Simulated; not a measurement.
# Li8Sn4Zn4, PBE: a self-consistent calculation at fixed positions

Program: an electronic-structure code (development build), plane waves with its own PAW datasets. The cell is strained, with displaced atoms. It was generated, and needn't be a real material.

## Input

Lengths are in Å, energies in eV and positions fractional. Keys for the starting density, mixing and convergence are left out.

```yaml
crystal:
  lattice:
    - [-6.717505, 0.051353, 0.097515]
    - [-0.097515, -0.041455, 6.692361]
    - [3.258642, 6.557771, 3.255968]
  atoms:
    - { symbol: Li, position: [0.902113, 0.063148, 0.299803] }
    - { symbol: Li, position: [0.318761, 0.640995, 0.187813] }
    - { symbol: Li, position: [0.66211, 0.832206, 0.792473] }
    - { symbol: Li, position: [0.13455, 0.337547, 0.777726] }
    - { symbol: Li, position: [0.614746, 0.40027, 0.784103] }
    - { symbol: Li, position: [0.129296, 0.87403, 0.76143] }
    - { symbol: Li, position: [0.904457, 0.594486, 0.290306] }
    - { symbol: Li, position: [0.378132, 0.172873, 0.241948] }
    - { symbol: Sn, position: [0.008522, 0.028476, 0.003081] }
    - { symbol: Sn, position: [0.53714, 0.548239, 0.999393] }
    - { symbol: Sn, position: [0.832988, 0.689753, 0.553039] }
    - { symbol: Sn, position: [0.266787, 0.218057, 0.561437] }
    - { symbol: Zn, position: [0.761935, 0.220431, 0.577363] }
    - { symbol: Zn, position: [0.23919, 0.783743, 0.469417] }
    - { symbol: Zn, position: [0.965845, 0.537597, 0.006339] }
    - { symbol: Zn, position: [0.507331, 0.947351, 0.019239] }
kpoints:
  mp_grid: { grid: [3, 3, 3], shift: [0.0, 0.5, 0.0] }
magnetization:
  spin_polarized: false
scf:
  occupations: { method: fermi_dirac }
  lower_state_search: "off"
hamiltonian:
  pseudopotentials: { kind: paw }
  xc: pbe
basis:
  ecutwfc: 420
```

## Result

- Free energy: -39012.6225 eV per cell, -2438.2889 eV per atom (its zero depends on the PAW datasets)
- Energy extrapolated to zero smearing: -39012.5266 eV per cell
- Valence electrons: 128
- k-points at the start of the run: 14
- Spin: not polarised

Electrons near each atom are the smooth valence density's integral over a sphere (radii in Å: Li 1.40, Sn 1.40, Zn 1.40). The spheres may overlap, only waves up to 11 Å⁻¹ are summed, and the values aren't ionic charges.

| Atom | Electrons |
|---|---|
| Li 1 | 2.75 |
| Li 2 | 2.79 |
| Li 3 | 3.01 |
| Li 4 | 2.96 |
| Li 5 | 2.79 |
| Li 6 | 2.85 |
| Li 7 | 2.82 |
| Li 8 | 2.55 |
| Sn 9 | 12.26 |
| Sn 10 | 12.33 |
| Sn 11 | 12.26 |
| Sn 12 | 12.22 |
| Zn 13 | 11.02 |
| Zn 14 | 11.00 |
| Zn 15 | 11.13 |
| Zn 16 | 11.07 |

Long-wave Fourier components of the smooth valence density, as its integral over the cell times exp(-iG·r), in electrons:

| h k l | d, Å | Re | Im |
|---|---|---|---|
| 0 0 1 | 6.603 | 4.53 | 9.97 |
| 1 0 0 | 6.024 | 7.81 | 2.34 |
| 0 1 0 | 5.999 | 1.74 | 7.37 |
| 1 0 -1 | 5.948 | -0.80 | 4.49 |
| 0 1 1 | 5.937 | 4.89 | 6.09 |
| 1 1 0 | 4.810 | -1.43 | -9.62 |
| 1 -1 -1 | 4.671 | 2.99 | 6.97 |
| 1 1 1 | 3.892 | 1.65 | -12.6 |
| 1 1 -1 | 3.884 | -0.59 | -7.17 |
| 1 -1 0 | 3.850 | 1.49 | -10.2 |
| 1 -1 -2 | 3.778 | 0.87 | -4.79 |
| 1 0 1 | 3.708 | -12.5 | 6.06 |
| 0 1 -1 | 3.699 | -9.53 | 7.41 |
| 0 1 2 | 3.656 | -9.05 | 8.98 |

This state isn't known to be the ground state.
